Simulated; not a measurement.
# Fe2Se8Mo5, PBE: a self-consistent calculation at fixed positions

Program: an electronic-structure code (development build), plane waves with its own PAW datasets. The cell is a crystal's, with a point defect. It was generated, and needn't be a real material.

## Input

Lengths are in Å, energies in eV and positions fractional. Keys for the starting density, mixing and convergence are left out.

```yaml
crystal:
  lattice:
    - [6.9083, -0.038189, 0.092155]
    - [-0.197426, 6.837978, 0.095114]
    - [-0.788685, -0.628976, 6.527477]
  atoms:
    - { symbol: Fe, position: [0.099903, 0.004518, 0.848467] }
    - { symbol: Fe, position: [0.905676, 0.001946, 0.16079] }
    - { symbol: Se, position: [0.113143, 0.735414, 0.357954] }
    - { symbol: Se, position: [0.883084, 0.256334, 0.641755] }
    - { symbol: Se, position: [0.220341, 0.201447, 0.182744] }
    - { symbol: Se, position: [0.793042, 0.807101, 0.815389] }
    - { symbol: Se, position: [0.39365, 0.135983, 0.719142] }
    - { symbol: Se, position: [0.612665, 0.865227, 0.270351] }
    - { symbol: Se, position: [0.729923, 0.363883, 0.151738] }
    - { symbol: Se, position: [0.272042, 0.636077, 0.856869] }
    - { symbol: Mo, position: [0.220337, 0.404845, 0.543871] }
    - { symbol: Mo, position: [0.781113, 0.590728, 0.46465] }
    - { symbol: Mo, position: [0.398194, 0.543369, 0.226978] }
    - { symbol: Mo, position: [0.601441, 0.447422, 0.782382] }
    - { symbol: Mo, position: [0.547945, 0.214329, 0.401922] }
kpoints:
  mp_grid: { grid: [3, 3, 3], shift: [0.0, 0.0, 0.0] }
magnetization:
  spin_polarized: false
scf:
  occupations: { method: fermi_dirac }
  lower_state_search: "off"
hamiltonian:
  pseudopotentials: { kind: paw }
  xc: pbe
basis:
  ecutwfc: 420
```

## Result

- Free energy: -77494.8656 eV per cell, -5166.3244 eV per atom (its zero depends on the PAW datasets)
- Energy extrapolated to zero smearing: -77494.5506 eV per cell
- Valence electrons: 230
- k-points at the start of the run: 14
- Spin: not polarised

Electrons near each atom are the smooth valence density's integral over a sphere (radii in Å: Fe 1.40, Se 1.40, Mo 1.40). The spheres may overlap, only waves up to 11 Å⁻¹ are summed, and the values aren't ionic charges.

| Atom | Electrons |
|---|---|
| Fe 1 | 15.44 |
| Fe 2 | 15.43 |
| Se 3 | 15.01 |
| Se 4 | 15.11 |
| Se 5 | 15.19 |
| Se 6 | 15.02 |
| Se 7 | 15.25 |
| Se 8 | 15.21 |
| Se 9 | 15.29 |
| Se 10 | 15.06 |
| Mo 11 | 12.67 |
| Mo 12 | 12.63 |
| Mo 13 | 12.66 |
| Mo 14 | 12.62 |
| Mo 15 | 12.86 |

Long-wave Fourier components of the smooth valence density, as its integral over the cell times exp(-iG·r), in electrons:

| h k l | d, Å | Re | Im |
|---|---|---|---|
| 1 0 0 | 6.864 | -0.47 | 3.61 |
| 0 1 0 | 6.814 | -3.82 | -13.9 |
| 0 0 1 | 6.546 | -6.55 | -7.53 |
| 1 0 -1 | 5.017 | -2.70 | -9.71 |
| 1 -1 0 | 4.943 | 27.7 | -10.0 |
| 0 1 -1 | 4.927 | 14.0 | 9.91 |
| 1 1 0 | 4.736 | 18.1 | 13.1 |
| 0 1 1 | 4.538 | 22.7 | 8.29 |
| 1 0 1 | 4.499 | 12.9 | 2.50 |
| 1 1 -1 | 4.103 | 16.7 | -8.36 |
| 1 -1 -1 | 3.981 | 10.2 | 4.79 |
| 1 -1 1 | 3.909 | 33.7 | 9.75 |
| 1 1 1 | 3.617 | 32.9 | -8.10 |
| 2 0 0 | 3.432 | -31.6 | -3.10 |

This state isn't known to be the ground state.
